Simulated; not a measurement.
# Cs2GeCuF6, a composed functional: a self-consistent calculation at fixed positions

Program: an electronic-structure code (development build), plane waves with its own PAW datasets. The cell is a known structure type with other elements put in, at an estimated volume. It was generated, and needn't be a real material.

## Input

Lengths are in Å, energies in eV and positions fractional. Keys for the starting density, mixing and convergence are left out.

```yaml
crystal:
  lattice:
    - [0.0, 4.282938, 4.282938]
    - [4.282938, 0.0, 4.282938]
    - [4.282938, 4.282938, 0.0]
  atoms:
    - { symbol: Cs, position: [0.25, 0.25, 0.25] }
    - { symbol: Cs, position: [0.75, 0.75, 0.75] }
    - { symbol: Ge, position: [0.0, 0.0, 0.0] }
    - { symbol: Cu, position: [0.5, 0.5, 0.5] }
    - { symbol: F, position: [0.771, 0.229, 0.229] }
    - { symbol: F, position: [0.229, 0.771, 0.229] }
    - { symbol: F, position: [0.229, 0.771, 0.771] }
    - { symbol: F, position: [0.771, 0.229, 0.771] }
    - { symbol: F, position: [0.229, 0.229, 0.771] }
    - { symbol: F, position: [0.771, 0.771, 0.229] }
kpoints:
  mp_grid: { grid: [4, 4, 4], shift: [0.0, 0.0, 0.0] }
magnetization:
  spin_polarized: false
scf:
  occupations: { method: methfessel_paxton, width: 0.0619 }
  lower_state_search: "off"
hamiltonian:
  pseudopotentials: { kind: paw }
  xc: { exchange: { b88: 0.33, rpbe: 0.67 }, correlation: pbesol }
basis:
  ecutwfc: 420
```

## Result

- Free energy: -27210.5179 eV per cell, -2721.0518 eV per atom (its zero depends on the PAW datasets)
- Energy extrapolated to zero smearing: -27210.5179 eV per cell
- Valence electrons: 93
- k-points at the start of the run: 8
- Spin: not polarised

Electrons near each atom are the smooth valence density's integral over a sphere (radii in Å: Cs 1.40, Ge 1.40, Cu 1.40, F 0.96). The spheres may overlap, only waves up to 11 Å⁻¹ are summed, and the values aren't ionic charges.

| Atom | Electrons |
|---|---|
| Cs 1 | 6.83 |
| Cs 2 | 6.83 |
| Ge 3 | 13.64 |
| Cu 4 | 18.06 |
| F 5 | 6.71 |
| F 6 | 6.71 |
| F 7 | 6.71 |
| F 8 | 6.71 |
| F 9 | 6.71 |
| F 10 | 6.71 |

Long-wave Fourier components of the smooth valence density, as its integral over the cell times exp(-iG·r), in electrons:

| h k l | d, Å | Re | Im |
|---|---|---|---|
| 0 0 1 | 4.946 | -0.20 | 0.00 |
| 0 1 0 | 4.946 | -0.20 | 0.00 |
| 1 0 0 | 4.946 | -0.20 | 0.00 |
| 1 1 1 | 4.946 | -0.20 | 0.00 |
| 0 1 1 | 4.283 | 30.3 | 0.00 |
| 1 0 1 | 4.283 | 30.3 | 0.00 |
| 1 1 0 | 4.283 | 30.3 | 0.00 |
| 0 1 -1 | 3.029 | 20.0 | 0.00 |
| 1 0 -1 | 3.029 | 20.0 | 0.00 |
| 1 1 2 | 3.029 | 20.0 | 0.00 |
| 1 2 1 | 3.029 | 20.0 | 0.00 |
| 1 -1 0 | 3.029 | 20.0 | 0.00 |
| 2 1 1 | 3.029 | 20.0 | 0.00 |
| 0 1 2 | 2.583 | -6.09 | 0.00 |

This state isn't known to be the ground state.
